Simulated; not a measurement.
# P2Ni2Dy, a composed functional: a self-consistent calculation at fixed positions

Program: an electronic-structure code (development build), plane waves with its own PAW datasets. The cell is a known structure type with other elements put in, at an estimated volume. It was generated, and needn't be a real material.

## Input

Lengths are in Å, energies in eV and positions fractional. Keys for the starting density, mixing and convergence are left out.

```yaml
crystal:
  lattice:
    - [0.0, 3.810994, 0.0]
    - [3.810994, 0.0, 0.0]
    - [1.905497, 1.905497, -4.607955]
  atoms:
    - { symbol: P, position: [0.375, 0.375, 0.25] }
    - { symbol: P, position: [0.625, 0.625, 0.75] }
    - { symbol: Ni, position: [0.75, 0.25, 0.5] }
    - { symbol: Ni, position: [0.25, 0.75, 0.5] }
    - { symbol: Dy, position: [0.0, 0.0, 0.0] }
kpoints:
  mp_grid: { grid: [3, 3, 3], shift: [0, 0, 0] }
magnetization:
  spin_polarized: false
scf:
  occupations: { method: cold, width: 0.1396 }
hamiltonian:
  pseudopotentials: { kind: paw }
  xc:
    exchange: pbe
    correlation: pbe
    exx: [{ coeff: 0.189, omega: 1.182 }, { coeff: 0.051 }]
basis:
  ecutwfc: 420
```

## Result

The hybrid ran on the mesh above. Its free energy and density were then corrected to a 5×5×4 mesh, by adding the change that a PBE run showed between the two meshes.

- Free energy: -23793.7165 eV per cell, -4758.7433 eV per atom (its zero depends on the PAW datasets)
- Valence electrons: 66
- Spin: not polarised

Electrons near each atom are the smooth valence density's integral over a sphere (radii in Å: P 1.39, Ni 1.38, Dy 1.40). The spheres may overlap, only waves up to 11 Å⁻¹ are summed, and the values aren't ionic charges.

| Atom | Electrons |
|---|---|
| P 1 | 5.24 |
| P 2 | 5.24 |
| Ni 3 | 18.41 |
| Ni 4 | 18.41 |
| Dy 5 | 18.08 |

Long-wave Fourier components of the smooth valence density, as its integral over the cell times exp(-iG·r), in electrons:

| h k l | d, Å | Re | Im |
|---|---|---|---|
| 0 0 1 | 4.608 | -15.7 | 0.00 |
| 0 1 0 | 3.522 | 10.7 | 0.00 |
| 0 1 1 | 3.522 | 10.7 | 0.00 |
| 1 0 0 | 3.522 | 10.7 | 0.00 |
| 1 0 1 | 3.522 | 10.7 | 0.00 |
| 1 1 1 | 2.695 | -11.6 | 0.00 |
| 1 -1 0 | 2.695 | -11.6 | 0.00 |
| 0 1 2 | 2.392 | 11.8 | 0.00 |
| 0 1 -1 | 2.392 | 11.8 | 0.00 |
| 1 0 2 | 2.392 | 11.8 | 0.00 |
| 1 0 -1 | 2.392 | 11.8 | 0.00 |
| 1 1 0 | 2.326 | 33.8 | 0.00 |
| 1 1 2 | 2.326 | 33.8 | 0.00 |
| 1 -1 1 | 2.326 | 33.8 | 0.00 |

This state isn't known to be the ground state.
